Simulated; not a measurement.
# As4Hf4, r2SCAN: a self-consistent calculation at fixed positions

Program: an electronic-structure code (development build), plane waves with its own PAW datasets. The cell is a known structure type with other elements put in, at an estimated volume. It was generated, and needn't be a real material.

## Input

Lengths are in Å, energies in eV and positions fractional. Keys for the starting density, mixing and convergence are left out.

```yaml
crystal:
  lattice:
    - [7.203341, 0.0, 0.0]
    - [0.0, 3.944114, 0.0]
    - [0.0, 0.0, 5.461322]
  atoms:
    - { symbol: As, position: [0.04, 0.25, 0.63] }
    - { symbol: As, position: [0.46, 0.75, 0.13] }
    - { symbol: As, position: [0.54, 0.25, 0.87] }
    - { symbol: As, position: [0.96, 0.75, 0.37] }
    - { symbol: Hf, position: [0.178, 0.25, 0.124] }
    - { symbol: Hf, position: [0.322, 0.75, 0.624] }
    - { symbol: Hf, position: [0.678, 0.25, 0.376] }
    - { symbol: Hf, position: [0.822, 0.75, 0.876] }
kpoints:
  mp_grid: { grid: [3, 5, 4], shift: [0.0, 0.0, 0.0] }
magnetization:
  spin_polarized: false
scf:
  occupations: { method: methfessel_paxton, width: 0.045 }
  lower_state_search: "off"
hamiltonian:
  pseudopotentials: { kind: paw }
  xc: r2scan
basis:
  ecutwfc: 500
```

## Result

- Free energy: -82394.2180 eV per cell, -10299.2772 eV per atom (its zero depends on the PAW datasets)
- Energy extrapolated to zero smearing: -82394.2185 eV per cell
- Valence electrons: 164
- k-points at the start of the run: 18
- Spin: not polarised

Electrons near each atom are the smooth valence density's integral over a sphere (radii in Å: As 1.40, Hf 1.40). The spheres may overlap, only waves up to 11 Å⁻¹ are summed, and the values aren't ionic charges.

| Atom | Electrons |
|---|---|
| As 1 | 14.46 |
| As 2 | 14.46 |
| As 3 | 14.46 |
| As 4 | 14.46 |
| Hf 5 | 23.86 |
| Hf 6 | 23.86 |
| Hf 7 | 23.86 |
| Hf 8 | 23.86 |

Long-wave Fourier components of the smooth valence density, as the integral over the cell of the density times exp(-iG·r), in electrons:

| h k l | d, Å | Re | Im |
|---|---|---|---|
| 1 0 1 | 4.352 | -6.04 | 0.00 |
| 1 0 -1 | 4.352 | -6.04 | 0.00 |
| 2 0 0 | 3.602 | -8.44 | 0.00 |
| 0 1 1 | 3.197 | -20.2 | 0.00 |
| 0 1 -1 | 3.197 | 20.2 | 0.00 |
| 2 0 1 | 3.007 | -24.1 | 0.00 |
| 2 0 -1 | 3.007 | 24.1 | 0.00 |
| 1 1 1 | 2.922 | -36.8 | 0.00 |
| 1 1 -1 | 2.922 | -36.8 | 0.00 |
| 1 -1 1 | 2.922 | 36.8 | 0.00 |
| 1 -1 -1 | 2.922 | 36.8 | 0.00 |
| 0 0 2 | 2.731 | -1.58 | 0.00 |
| 2 1 0 | 2.660 | -67.7 | 0.00 |
| 2 -1 0 | 2.660 | 67.7 | 0.00 |

This state isn't known to be the ground state.
